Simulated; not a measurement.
# ThCl6Cs2, a composed functional: a self-consistent calculation at fixed positions

Program: an electronic-structure code (development build), plane waves with its own PAW datasets. The cell is strained, with displaced atoms. It was generated, and needn't be a real material.

## Input

Lengths are in Å, energies in eV and positions fractional. Keys for the starting density, mixing and convergence are left out.

```yaml
crystal:
  lattice:
    - [7.830243, -0.013359, -0.00891]
    - [-3.92669, 6.874374, -0.064762]
    - [-0.007066, -0.063381, 6.190227]
  atoms:
    - { symbol: Th, position: [0.005014, 0.003376, 0.000205] }
    - { symbol: Cl, position: [0.174057, 0.819248, 0.257175] }
    - { symbol: Cl, position: [0.176961, 0.365136, 0.261171] }
    - { symbol: Cl, position: [0.635533, 0.813878, 0.257128] }
    - { symbol: Cl, position: [0.82592, 0.178658, 0.746924] }
    - { symbol: Cl, position: [0.359331, 0.17477, 0.736257] }
    - { symbol: Cl, position: [0.824258, 0.638986, 0.750072] }
    - { symbol: Cs, position: [0.332202, 0.668738, 0.748519] }
    - { symbol: Cs, position: [0.674921, 0.335081, 0.255851] }
kpoints:
  mp_grid: { grid: [2, 2, 2], shift: [0, 0, 0] }
magnetization:
  spin_polarized: false
scf:
  occupations: { method: gaussian, width: 0.0458 }
hamiltonian:
  pseudopotentials: { kind: paw }
  xc:
    exchange: hjs_pbesol
    correlation: pbesol
    exx: { coeff: 0.22, omega: 0.225 }
basis:
  ecutwfc: 420
```

## Result

The hybrid ran on the mesh above. Its free energy and density were then corrected to a 3×3×3 mesh, by adding the change that a PBEsol run showed between the two meshes.

- Free energy: -30734.1474 eV per cell, -3414.9053 eV per atom (its zero depends on the PAW datasets)
- Valence electrons: 72
- k-points at the start of the run: 8
- Spin: not polarised

Electrons near each atom are the smooth valence density's integral over a sphere (radii in Å: Th 1.40, Cl 1.28, Cs 1.40). The spheres may overlap, only waves up to 11 Å⁻¹ are summed, and the values aren't ionic charges.

| Atom | Electrons |
|---|---|
| Th 1 | 8.19 |
| Cl 2 | 6.17 |
| Cl 3 | 6.17 |
| Cl 4 | 6.16 |
| Cl 5 | 6.17 |
| Cl 6 | 6.17 |
| Cl 7 | 6.17 |
| Cs 8 | 6.67 |
| Cs 9 | 6.67 |

Long-wave Fourier components of the smooth valence density, as its integral over the cell times exp(-iG·r), in electrons:

| h k l | d, Å | Re | Im |
|---|---|---|---|
| 0 1 0 | 6.867 | 4.51 | 0.25 |
| 1 -1 0 | 6.812 | 4.13 | -0.01 |
| 1 0 0 | 6.792 | 5.59 | -0.27 |
| 0 0 1 | 6.189 | 6.61 | -0.02 |
| 0 1 -1 | 4.644 | 4.80 | -0.27 |
| 1 0 -1 | 4.603 | 8.30 | 0.32 |
| 1 -1 1 | 4.599 | 8.44 | 0.05 |
| 1 -1 -1 | 4.563 | 4.64 | -0.02 |
| 0 1 1 | 4.552 | 8.40 | 0.93 |
| 1 0 1 | 4.548 | 5.45 | 0.26 |
| 1 -2 0 | 3.958 | 5.87 | -0.54 |
| 1 1 0 | 3.946 | 5.81 | -0.88 |
| 2 -1 0 | 3.915 | 5.59 | -0.40 |
| 0 2 0 | 3.433 | -11.1 | -0.52 |

This state isn't known to be the ground state.
